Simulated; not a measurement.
# Zr2O2S2, PBE: a self-consistent calculation at fixed positions

Program: an electronic-structure code (development build), plane waves with its own PAW datasets. The cell is a known structure type with other elements put in, then strained and with its atoms displaced. It was generated, and needn't be a real material.

## Input

Lengths are in Å, energies in eV and positions fractional. Keys for the starting density, mixing and convergence are left out.

```yaml
crystal:
  lattice:
    - [3.561335, 0.106675, 0.054226]
    - [0.106675, 3.61384, -0.04576]
    - [0.094454, -0.079709, 6.208685]
  atoms:
    - { symbol: Zr, position: [0.959561, 0.481297, 0.206987] }
    - { symbol: Zr, position: [0.509823, 0.992436, 0.783692] }
    - { symbol: O, position: [0.984781, 0.002717, 0.989195] }
    - { symbol: O, position: [0.498262, 0.481451, 0.996327] }
    - { symbol: S, position: [0.016291, 0.482586, 0.65343] }
    - { symbol: S, position: [0.526645, 0.030444, 0.359036] }
kpoints:
  mp_grid: { grid: [5, 5, 3], shift: [0.0, 0.0, 0.0] }
magnetization:
  spin_polarized: false
scf:
  occupations: { method: cold, width: 0.0358 }
  lower_state_search: "off"
hamiltonian:
  pseudopotentials: { kind: paw }
  xc: pbe
basis:
  ecutwfc: 420
```

## Result

- Free energy: -11315.5244 eV per cell, -1885.9207 eV per atom (its zero depends on the PAW datasets)
- Energy extrapolated to zero smearing: -11315.5244 eV per cell
- Valence electrons: 48
- k-points at the start of the run: 38
- Spin: not polarised

Electrons near each atom are the smooth valence density's integral over a sphere (radii in Å: Zr 1.40, O 0.95, S 1.32). The spheres may overlap, only waves up to 11 Å⁻¹ are summed, and the values aren't ionic charges.

| Atom | Electrons |
|---|---|
| Zr 1 | 10.13 |
| Zr 2 | 10.16 |
| O 3 | 5.77 |
| O 4 | 5.77 |
| S 5 | 5.57 |
| S 6 | 5.59 |

Long-wave Fourier components of the smooth valence density, as the integral over the cell of the density times exp(-iG·r), in electrons:

| h k l | d, Å | Re | Im |
|---|---|---|---|
| 0 0 1 | 6.205 | 9.94 | 0.89 |
| 0 1 0 | 3.608 | 0.04 | -2.21 |
| 1 0 0 | 3.555 | -0.20 | 2.86 |
| 0 1 -1 | 3.156 | 0.69 | -7.82 |
| 1 0 1 | 3.128 | 2.15 | -6.24 |
| 0 0 2 | 3.102 | -3.12 | 0.33 |
| 0 1 1 | 3.083 | -1.58 | 7.24 |
| 1 0 -1 | 3.044 | -1.27 | 7.54 |
| 1 1 0 | 2.612 | -5.38 | -0.18 |
| 1 -1 0 | 2.460 | -4.73 | 0.23 |
| 1 1 1 | 2.411 | 6.34 | -0.19 |
| 1 1 -1 | 2.404 | 8.67 | 0.18 |
| 0 1 -2 | 2.384 | 0.14 | -7.49 |
| 1 0 2 | 2.375 | 0.02 | -7.48 |

This state isn't known to be the ground state.
